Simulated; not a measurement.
# Se2IK, r2SCAN: a self-consistent calculation at fixed positions

Program: an electronic-structure code (development build), plane waves with its own PAW datasets. The cell is a known structure type with other elements put in, at an estimated volume. It was generated, and needn't be a real material.

## Input

Lengths are in Å, energies in eV and positions fractional. Keys for the starting density, mixing and convergence are left out.

```yaml
crystal:
  lattice:
    - [2.168513, 3.755971, 0.0]
    - [-2.168513, 3.755971, 0.0]
    - [0.0, -2.503981, 7.776425]
  atoms:
    - { symbol: Se, position: [0.23501, 0.23501, 0.70503] }
    - { symbol: Se, position: [0.76499, 0.76499, 0.29497] }
    - { symbol: I, position: [0.5, 0.5, 0.5] }
    - { symbol: K, position: [0.0, 0.0, 0.0] }
kpoints:
  mp_grid: { grid: [5, 5, 3], shift: [0.0, 0.0, 0.5] }
magnetization:
  spin_polarized: false
scf:
  occupations: { method: fermi_dirac }
  lower_state_search: "off"
hamiltonian:
  pseudopotentials: { kind: paw }
  xc: r2scan
basis:
  ecutwfc: 500
```

## Result

- Free energy: -20026.7986 eV per cell, -5006.6996 eV per atom (its zero depends on the PAW datasets)
- Energy extrapolated to zero smearing: -20026.7368 eV per cell
- Valence electrons: 58
- k-points at the start of the run: 24
- Spin: not polarised

Electrons near each atom are the smooth valence density's integral over a sphere (radii in Å: Se 1.40, I 1.40, K 1.40). The spheres may overlap, only waves up to 11 Å⁻¹ are summed, and the values aren't ionic charges.

| Atom | Electrons |
|---|---|
| Se 1 | 14.87 |
| Se 2 | 14.87 |
| I 3 | 14.82 |
| K 4 | 7.81 |

Long-wave Fourier components of the smooth valence density, as its integral over the cell times exp(-iG·r), in electrons:

| h k l | d, Å | Re | Im |
|---|---|---|---|
| 0 0 1 | 7.776 | -15.9 | 0.00 |
| 0 0 2 | 3.888 | -3.16 | 0.00 |
| 0 1 0 | 3.708 | -3.45 | 0.00 |
| 1 0 0 | 3.708 | -3.45 | 0.00 |
| 1 1 -1 | 3.708 | -3.45 | 0.00 |
| 0 1 -1 | 3.575 | -6.48 | 0.00 |
| 1 0 -1 | 3.575 | -6.48 | 0.00 |
| 1 1 0 | 3.575 | -6.48 | 0.00 |
| 0 1 1 | 3.158 | 36.6 | 0.00 |
| 1 0 1 | 3.158 | 36.6 | 0.00 |
| 1 1 -2 | 3.158 | 36.6 | 0.00 |
| 0 1 -2 | 2.926 | 4.80 | 0.00 |
| 1 0 -2 | 2.926 | 4.80 | 0.00 |
| 1 1 1 | 2.926 | 4.80 | 0.00 |

This state isn't known to be the ground state.
